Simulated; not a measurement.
# B4Yb4Rh11, PBE: a self-consistent calculation at fixed positions

Program: an electronic-structure code (development build), plane waves with its own PAW datasets. The cell is a crystal's, with a point defect. It was generated, and needn't be a real material.

## Input

Lengths are in Å, energies in eV and positions fractional. Keys for the starting density, mixing and convergence are left out.

```yaml
crystal:
  lattice:
    - [8.484279, 0.106035, -0.088807]
    - [0.106035, 8.637346, -0.065773]
    - [-0.044403, -0.032886, 4.172199]
  atoms:
    - { symbol: B, position: [0.252633, 0.258809, 0.515647] }
    - { symbol: B, position: [0.253456, 0.755704, 0.49014] }
    - { symbol: B, position: [0.751673, 0.255022, 0.482834] }
    - { symbol: B, position: [0.747132, 0.751401, 0.512728] }
    - { symbol: Yb, position: [0.007017, 0.004759, 0.020257] }
    - { symbol: Yb, position: [0.99767, 0.50051, 0.996346] }
    - { symbol: Yb, position: [0.503924, 0.992116, 0.98434] }
    - { symbol: Yb, position: [0.505949, 0.49144, 0.990439] }
    - { symbol: Rh, position: [0.997498, 0.245836, 0.498247] }
    - { symbol: Rh, position: [0.995573, 0.75085, 0.503448] }
    - { symbol: Rh, position: [0.496474, 0.243958, 0.512224] }
    - { symbol: Rh, position: [0.496909, 0.75321, 0.505123] }
    - { symbol: Rh, position: [0.247258, 0.000404, 0.509904] }
    - { symbol: Rh, position: [0.250788, 0.498992, 0.511324] }
    - { symbol: Rh, position: [0.74273, 0.998642, 0.503417] }
    - { symbol: Rh, position: [0.74692, 0.498189, 0.506659] }
    - { symbol: Rh, position: [0.253338, 0.24127, 0.997915] }
    - { symbol: Rh, position: [0.754161, 0.252672, 0.001268] }
    - { symbol: Rh, position: [0.75293, 0.749535, 0.984033] }
kpoints:
  mp_grid: { grid: [2, 2, 4], shift: [0.0, 0.5, 0.5] }
magnetization:
  spin_polarized: false
scf:
  occupations: { method: fermi_dirac }
  lower_state_search: "off"
hamiltonian:
  pseudopotentials: { kind: paw }
  xc: pbe
basis:
  ecutwfc: 420
```

## Result

- Free energy: -126244.8686 eV per cell, -6644.4668 eV per atom (its zero depends on the PAW datasets)
- Energy extrapolated to zero smearing: -126244.2091 eV per cell
- Valence electrons: 295
- k-points at the start of the run: 8
- Spin: not polarised

Electrons near each atom are the smooth valence density's integral over a sphere (radii in Å: B 1.15, Yb 1.40, Rh 1.40). The spheres may overlap, only waves up to 11 Å⁻¹ are summed, and the values aren't ionic charges.

| Atom | Electrons |
|---|---|
| B 1 | 3.33 |
| B 2 | 2.81 |
| B 3 | 3.32 |
| B 4 | 3.35 |
| Yb 5 | 22.08 |
| Yb 6 | 22.06 |
| Yb 7 | 22.10 |
| Yb 8 | 22.07 |
| Rh 9 | 16.36 |
| Rh 10 | 16.30 |
| Rh 11 | 16.36 |
| Rh 12 | 16.37 |
| Rh 13 | 16.32 |
| Rh 14 | 16.29 |
| Rh 15 | 16.30 |
| Rh 16 | 16.35 |
| Rh 17 | 16.40 |
| Rh 18 | 16.41 |
| Rh 19 | 16.42 |

Long-wave Fourier components of the smooth valence density, as the integral over the cell of the density times exp(-iG·r), in electrons:

| h k l | d, Å | Re | Im |
|---|---|---|---|
| 0 1 0 | 8.635 | 1.88 | -16.8 |
| 1 0 0 | 8.481 | -0.60 | 16.7 |
| 1 1 0 | 6.126 | -15.9 | -3.07 |
| 1 -1 0 | 5.978 | 14.8 | -2.29 |
| 0 2 0 | 4.317 | 29.4 | 1.79 |
| 2 0 0 | 4.240 | 29.3 | -1.44 |
| 0 0 1 | 4.171 | 2.63 | 6.69 |
| 1 2 0 | 3.886 | -2.91 | -17.4 |
| 2 1 0 | 3.844 | 1.31 | 9.29 |
| 1 -2 0 | 3.810 | 1.38 | -6.96 |
| 0 1 -1 | 3.778 | 0.40 | -10.7 |
| 1 0 -1 | 3.774 | 1.13 | 19.2 |
| 2 -1 0 | 3.770 | 0.31 | -14.9 |
| 0 1 1 | 3.734 | -2.03 | -15.4 |

This state isn't known to be the ground state.
